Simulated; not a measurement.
# N2COH6, a composed functional: a self-consistent calculation at fixed positions

Program: an electronic-structure code (development build), plane waves with its own PAW datasets. The system is an isolated atom, molecule or cluster in a periodic box.

## Input

Lengths are in Å, energies in eV and positions fractional. Keys for the starting density, mixing and convergence are left out.

```yaml
crystal:
  lattice:
    - [10.299218, 0.0, 0.0]
    - [0.0, 10.059223, 0.0]
    - [0.0, 0.0, 11.266047]
  atoms:
    - { symbol: "N", position: [0.561898203, 0.596909595, 0.503627595] }
    - { symbol: C, position: [0.453862165, 0.556731696, 0.573546963] }
    - { symbol: O, position: [0.430806941, 0.414051008, 0.55615294] }
    - { symbol: "N", position: [0.525242591, 0.592976502, 0.379025632] }
    - { symbol: H, position: [0.633704619, 0.528529671, 0.516595135] }
    - { symbol: H, position: [0.46541537, 0.575612519, 0.665139349] }
    - { symbol: H, position: [0.366295381, 0.609978775, 0.549181049] }
    - { symbol: H, position: [0.507982869, 0.37503452, 0.589740756] }
    - { symbol: H, position: [0.603124115, 0.62496548, 0.334860651] }
    - { symbol: H, position: [0.526525782, 0.488484447, 0.363138448] }
kpoints:
  mp_grid: { grid: [1, 1, 1], shift: [0, 0, 0] }
magnetization:
  spin_polarized: false
scf:
  occupations: { method: cold, width: 0.0106 }
hamiltonian:
  pseudopotentials: { kind: paw }
  xc:
    exchange: pbe
    correlation: pbe
    exx: { coeff: 0.307, omega: 0.233 }
basis:
  ecutwfc: 420
```

## Result

- Free energy: -1680.5959 eV per cell, -168.0596 eV per atom (its zero depends on the PAW datasets)
- Valence electrons: 26
- k-points at the start of the run: 1
- Spin: not polarised

Electrons near each atom are the smooth valence density's integral over a sphere (radii in Å: N 1.02, C 1.06, O 0.95, H 0.66). The spheres may overlap, only waves up to 11 Å⁻¹ are summed, and the values aren't ionic charges.

| Atom | Electrons |
|---|---|
| N 1 | 5.56 |
| C 2 | 4.90 |
| O 3 | 5.96 |
| N 4 | 5.44 |
| H 5 | 0.98 |
| H 6 | 0.94 |
| H 7 | 0.90 |
| H 8 | 1.08 |
| H 9 | 1.02 |
| H 10 | 0.90 |

Long-wave Fourier components of the smooth valence density, as its integral over the cell times exp(-iG·r), in electrons:

| h k l | d, Å | Re | Im |
|---|---|---|---|
| 0 0 1 | 11.266 | -21.7 | 0.62 |
| 1 0 0 | 10.299 | -23.1 | -0.64 |
| 0 1 0 | 10.059 | -21.3 | 4.98 |
| 1 0 1 | 7.601 | 21.7 | 0.32 |
| 1 0 -1 | 7.601 | 16.6 | 1.06 |
| 0 1 1 | 7.503 | 20.2 | -4.37 |
| 0 1 -1 | 7.503 | 15.3 | -3.00 |
| 1 1 0 | 7.196 | 16.5 | -3.77 |
| 1 -1 0 | 7.196 | 21.3 | 5.05 |
| 1 1 1 | 6.065 | -18.0 | 3.41 |
| 1 1 -1 | 6.065 | -9.22 | 1.79 |
| 1 -1 1 | 6.065 | -17.6 | -3.78 |
| 1 -1 -1 | 6.065 | -18.0 | -4.00 |
| 0 0 2 | 5.633 | 12.0 | -2.56 |

This state isn't known to be the ground state.
